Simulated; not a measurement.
# O10V4Na2, a composed functional: a self-consistent calculation at fixed positions

Program: an electronic-structure code (development build), plane waves with its own PAW datasets. The cell matches entry 1521681 of the Crystallography Open Database, at 1.000 times its volume per atom.

## Input

Lengths are in Å, energies in eV and positions fractional. Keys for the starting density, mixing and convergence are left out.

```yaml
crystal:
  lattice:
    - [11.287, 0.0, 0.0]
    - [0.0, 3.621, 0.0]
    - [0.0, 0.0, 4.598]
  atoms:
    - { symbol: O, position: [0.0, 0.0, 0.983] }
    - { symbol: O, position: [0.5, 0.5, 0.017] }
    - { symbol: O, position: [0.137, 0.0, 0.443] }
    - { symbol: O, position: [0.863, 0.0, 0.443] }
    - { symbol: O, position: [0.637, 0.5, 0.557] }
    - { symbol: O, position: [0.363, 0.5, 0.557] }
    - { symbol: V, position: [0.152, 0.0, 0.113] }
    - { symbol: V, position: [0.848, 0.0, 0.113] }
    - { symbol: V, position: [0.652, 0.5, 0.887] }
    - { symbol: V, position: [0.348, 0.5, 0.887] }
    - { symbol: O, position: [0.68, 0.0, 0.007] }
    - { symbol: O, position: [0.32, 0.0, 0.007] }
    - { symbol: O, position: [0.18, 0.5, 0.993] }
    - { symbol: O, position: [0.82, 0.5, 0.993] }
    - { symbol: Na, position: [0.5, 0.0, 0.344] }
    - { symbol: Na, position: [0.0, 0.5, 0.656] }
kpoints:
  mp_grid: { grid: [2, 5, 4], shift: [0.0, 0.0, 0.5] }
magnetization:
  spin_polarized: false
scf:
  occupations: { method: fermi_dirac, width: 0.0367 }
  lower_state_search: "off"
hamiltonian:
  pseudopotentials: { kind: paw }
  xc: { exchange: r2scan, correlation: pbesol }
basis:
  ecutwfc: 500
```

## Result

- Free energy: -20377.2564 eV per cell, -1273.5785 eV per atom (its zero depends on the PAW datasets)
- Energy extrapolated to zero smearing: -20377.2399 eV per cell
- Valence electrons: 130
- k-points at the start of the run: 12
- Spin: not polarised

Electrons near each atom are the smooth valence density's integral over a sphere (radii in Å: O 0.95, V 1.40, Na 1.40). The spheres may overlap, only waves up to 11 Å⁻¹ are summed, and the values aren't ionic charges.

| Atom | Electrons |
|---|---|
| O 1 | 5.82 |
| O 2 | 5.82 |
| O 3 | 5.89 |
| O 4 | 5.89 |
| O 5 | 5.89 |
| O 6 | 5.89 |
| V 7 | 14.56 |
| V 8 | 14.56 |
| V 9 | 14.56 |
| V 10 | 14.56 |
| O 11 | 5.83 |
| O 12 | 5.83 |
| O 13 | 5.83 |
| O 14 | 5.83 |
| Na 15 | 8.32 |
| Na 16 | 8.32 |

Long-wave Fourier components of the smooth valence density, as its integral over the cell times exp(-iG·r), in electrons:

| h k l | d, Å | Re | Im |
|---|---|---|---|
| 2 0 0 | 5.644 | -5.07 | 0.00 |
| 0 0 1 | 4.598 | 34.8 | 0.00 |
| 1 0 1 | 4.258 | 0.00 | -5.75 |
| 1 0 -1 | 4.258 | 0.00 | 5.75 |
| 2 0 1 | 3.565 | -16.9 | 0.00 |
| 2 0 -1 | 3.565 | -16.9 | 0.00 |
| 1 1 0 | 3.448 | 20.7 | 0.00 |
| 1 -1 0 | 3.448 | 20.7 | 0.00 |
| 3 0 1 | 2.912 | 0.00 | 36.6 |
| 3 0 -1 | 2.912 | 0.00 | -36.6 |
| 0 1 1 | 2.845 | 0.00 | -37.5 |
| 0 1 -1 | 2.845 | 0.00 | 37.5 |
| 4 0 0 | 2.822 | -22.3 | 0.00 |
| 1 1 1 | 2.759 | 11.4 | 0.00 |

This state isn't known to be the ground state.
